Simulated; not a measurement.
# F6O4Mo2Cs2Ga4S6, a composed functional: a self-consistent calculation at fixed positions

Program: an electronic-structure code (development build), plane waves with its own PAW datasets. The cell is a stack of two films. It was generated, and needn't be a real material.

## Input

Lengths are in Å, energies in eV and positions fractional. Keys for the starting density, mixing and convergence are left out.

```yaml
crystal:
  lattice:
    - [6.010433, -0.001185, 0.008474]
    - [2.976098, 7.076982, 0.004336]
    - [0.016703, 0.00023, 11.817578]
  atoms:
    - { symbol: F, position: [0.208296, 0.423191, 0.031991] }
    - { symbol: F, position: [0.734282, 0.414473, 0.038147] }
    - { symbol: O, position: [0.895618, 0.075069, 0.445044] }
    - { symbol: O, position: [0.411881, 0.077267, 0.449449] }
    - { symbol: O, position: [0.868157, 0.101772, 0.125816] }
    - { symbol: O, position: [0.38527, 0.086239, 0.11227] }
    - { symbol: Mo, position: [0.709776, 0.930653, 0.467172] }
    - { symbol: Mo, position: [0.554105, 0.229617, 0.081534] }
    - { symbol: F, position: [0.836853, 0.669936, 0.135044] }
    - { symbol: F, position: [0.799573, 0.800483, 0.347831] }
    - { symbol: F, position: [0.42702, 0.499808, 0.441255] }
    - { symbol: F, position: [0.464082, 0.356206, 0.226254] }
    - { symbol: Cs, position: [0.280191, 0.790629, 0.223899] }
    - { symbol: Cs, position: [0.977338, 0.394783, 0.35057] }
    - { symbol: Ga, position: [0.987937, 0.527802, 0.924451] }
    - { symbol: Ga, position: [0.493279, 0.214931, 0.593093] }
    - { symbol: Ga, position: [0.921099, 0.674858, 0.657108] }
    - { symbol: Ga, position: [0.006187, 0.142643, 0.709266] }
    - { symbol: S, position: [0.749319, 0.702945, 0.80587] }
    - { symbol: S, position: [0.645267, 0.280806, 0.748881] }
    - { symbol: S, position: [0.081066, 0.347384, 0.580713] }
    - { symbol: S, position: [0.222519, 0.787498, 0.670394] }
    - { symbol: S, position: [0.293066, 0.606939, 0.941395] }
    - { symbol: S, position: [0.180846, 0.182071, 0.883172] }
kpoints:
  mp_grid: { grid: [3, 3, 2], shift: [0.5, 0.5, 0.0] }
magnetization:
  spin_polarized: false
scf:
  occupations: { method: fermi_dirac, width: 0.0266 }
  lower_state_search: "off"
hamiltonian:
  pseudopotentials: { kind: paw }
  xc: { exchange: pbe, correlation: lda }
basis:
  ecutwfc: 420
```

## Result

- Free energy: -49461.9218 eV per cell, -2060.9134 eV per atom (its zero depends on the PAW datasets)
- Energy extrapolated to zero smearing: -49461.9097 eV per cell
- Valence electrons: 200
- k-points at the start of the run: 10
- Spin: not polarised

Electrons near each atom are the smooth valence density's integral over a sphere (radii in Å: F 0.96, O 0.95, Mo 1.40, Cs 1.40, Ga 1.40, S 1.32). The spheres may overlap, only waves up to 11 Å⁻¹ are summed, and the values aren't ionic charges.

| Atom | Electrons |
|---|---|
| F 1 | 6.81 |
| F 2 | 6.67 |
| O 3 | 5.55 |
| O 4 | 5.75 |
| O 5 | 5.55 |
| O 6 | 5.60 |
| Mo 7 | 14.10 |
| Mo 8 | 13.18 |
| F 9 | 6.62 |
| F 10 | 6.86 |
| F 11 | 6.62 |
| F 12 | 6.69 |
| Cs 13 | 6.70 |
| Cs 14 | 6.76 |
| Ga 15 | 12.77 |
| Ga 16 | 12.14 |
| Ga 17 | 12.40 |
| Ga 18 | 12.31 |
| S 19 | 5.68 |
| S 20 | 5.47 |
| S 21 | 5.47 |
| S 22 | 5.18 |
| S 23 | 5.22 |
| S 24 | 5.22 |

Long-wave Fourier components of the smooth valence density, as its integral over the cell times exp(-iG·r), in electrons:

| h k l | d, Å | Re | Im |
|---|---|---|---|
| 0 0 1 | 11.818 | -4.42 | 0.88 |
| 0 1 0 | 7.078 | -8.82 | -24.5 |
| 0 1 1 | 6.072 | -27.7 | -11.3 |
| 0 1 -1 | 6.072 | -29.6 | -3.55 |
| 0 0 2 | 5.909 | 17.3 | -23.4 |
| 1 0 0 | 5.541 | 9.27 | 16.0 |
| 1 1 0 | 5.524 | -23.0 | 32.2 |
| 1 0 1 | 5.022 | 8.24 | 15.3 |
| 1 0 -1 | 5.012 | 0.15 | -33.2 |
| 1 1 1 | 5.009 | 11.4 | -14.3 |
| 1 1 -1 | 4.999 | -8.27 | -5.45 |
| 0 1 2 | 4.536 | -23.9 | -21.9 |
| 0 1 -2 | 4.536 | 13.4 | -5.71 |
| 1 0 2 | 4.047 | -13.3 | 11.1 |

This state isn't known to be the ground state.
